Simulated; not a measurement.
# SnH6K2O6, PBE: a self-consistent calculation at fixed positions

Program: an electronic-structure code (development build), plane waves with its own PAW datasets. The cell is strained, with displaced atoms. It was generated, and needn't be a real material.

## Input

Lengths are in Å, energies in eV and positions fractional. Keys for the starting density, mixing and convergence are left out.

```yaml
crystal:
  lattice:
    - [3.311869, 1.891331, 4.204416]
    - [-3.326244, 1.872384, 4.2238]
    - [-0.023596, -3.805311, 4.232493]
  atoms:
    - { symbol: Sn, position: [0.992124, 0.991308, 0.022197] }
    - { symbol: H, position: [0.244405, 0.35792, 0.787244] }
    - { symbol: H, position: [0.783187, 0.248507, 0.355415] }
    - { symbol: H, position: [0.362418, 0.792164, 0.241341] }
    - { symbol: H, position: [0.746962, 0.646676, 0.205765] }
    - { symbol: H, position: [0.212042, 0.774877, 0.640818] }
    - { symbol: H, position: [0.642839, 0.20124, 0.747526] }
    - { symbol: K, position: [0.277275, 0.27362, 0.296662] }
    - { symbol: K, position: [0.723118, 0.696161, 0.718525] }
    - { symbol: O, position: [0.314396, 0.176659, 0.803921] }
    - { symbol: O, position: [0.810377, 0.30887, 0.188852] }
    - { symbol: O, position: [0.166087, 0.813071, 0.27547] }
    - { symbol: O, position: [0.717984, 0.83171, 0.194284] }
    - { symbol: O, position: [0.217419, 0.694493, 0.797112] }
    - { symbol: O, position: [0.824282, 0.204757, 0.68602] }
kpoints:
  mp_grid: { grid: [4, 4, 4], shift: [0.5, 0.5, 0.0] }
magnetization:
  spin_polarized: false
scf:
  occupations: { method: fermi_dirac }
  lower_state_search: "off"
hamiltonian:
  pseudopotentials: { kind: paw }
  xc: pbe
basis:
  ecutwfc: 420
```

## Result

- Free energy: -12602.7351 eV per cell, -840.1823 eV per atom (its zero depends on the PAW datasets)
- Energy extrapolated to zero smearing: -12602.7351 eV per cell
- Valence electrons: 74
- k-points at the start of the run: 32
- Spin: not polarised

Electrons near each atom are the smooth valence density's integral over a sphere (radii in Å: Sn 1.40, H 0.66, K 1.40, O 0.95). The spheres may overlap, only waves up to 11 Å⁻¹ are summed, and the values aren't ionic charges.

| Atom | Electrons |
|---|---|
| Sn 1 | 12.95 |
| H 2 | 1.08 |
| H 3 | 1.36 |
| H 4 | 0.88 |
| H 5 | 0.98 |
| H 6 | 1.40 |
| H 7 | 1.04 |
| K 8 | 7.85 |
| K 9 | 7.86 |
| O 10 | 5.83 |
| O 11 | 5.94 |
| O 12 | 5.90 |
| O 13 | 5.92 |
| O 14 | 5.93 |
| O 15 | 5.81 |

Long-wave Fourier components of the smooth valence density, as its integral over the cell times exp(-iG·r), in electrons:

| h k l | d, Å | Re | Im |
|---|---|---|---|
| 1 0 0 | 5.217 | 13.3 | 0.75 |
| 0 1 0 | 5.215 | 12.3 | -0.10 |
| 0 0 1 | 5.200 | 11.5 | -1.39 |
| 0 1 1 | 4.273 | 8.10 | -1.26 |
| 1 0 1 | 4.240 | 8.13 | -3.16 |
| 1 1 1 | 4.220 | 8.55 | 0.27 |
| 1 1 0 | 4.217 | 7.82 | 0.10 |
| 1 -1 0 | 3.319 | 9.10 | -1.50 |
| 1 0 -1 | 3.300 | 7.70 | 3.50 |
| 0 1 -1 | 3.284 | 9.57 | 4.67 |
| 1 -1 -1 | 2.808 | 7.05 | 1.52 |
| 1 -1 1 | 2.788 | 6.55 | -2.17 |
| 1 1 2 | 2.773 | 3.90 | -3.83 |
| 1 2 1 | 2.771 | 5.59 | 3.05 |

This state isn't known to be the ground state.
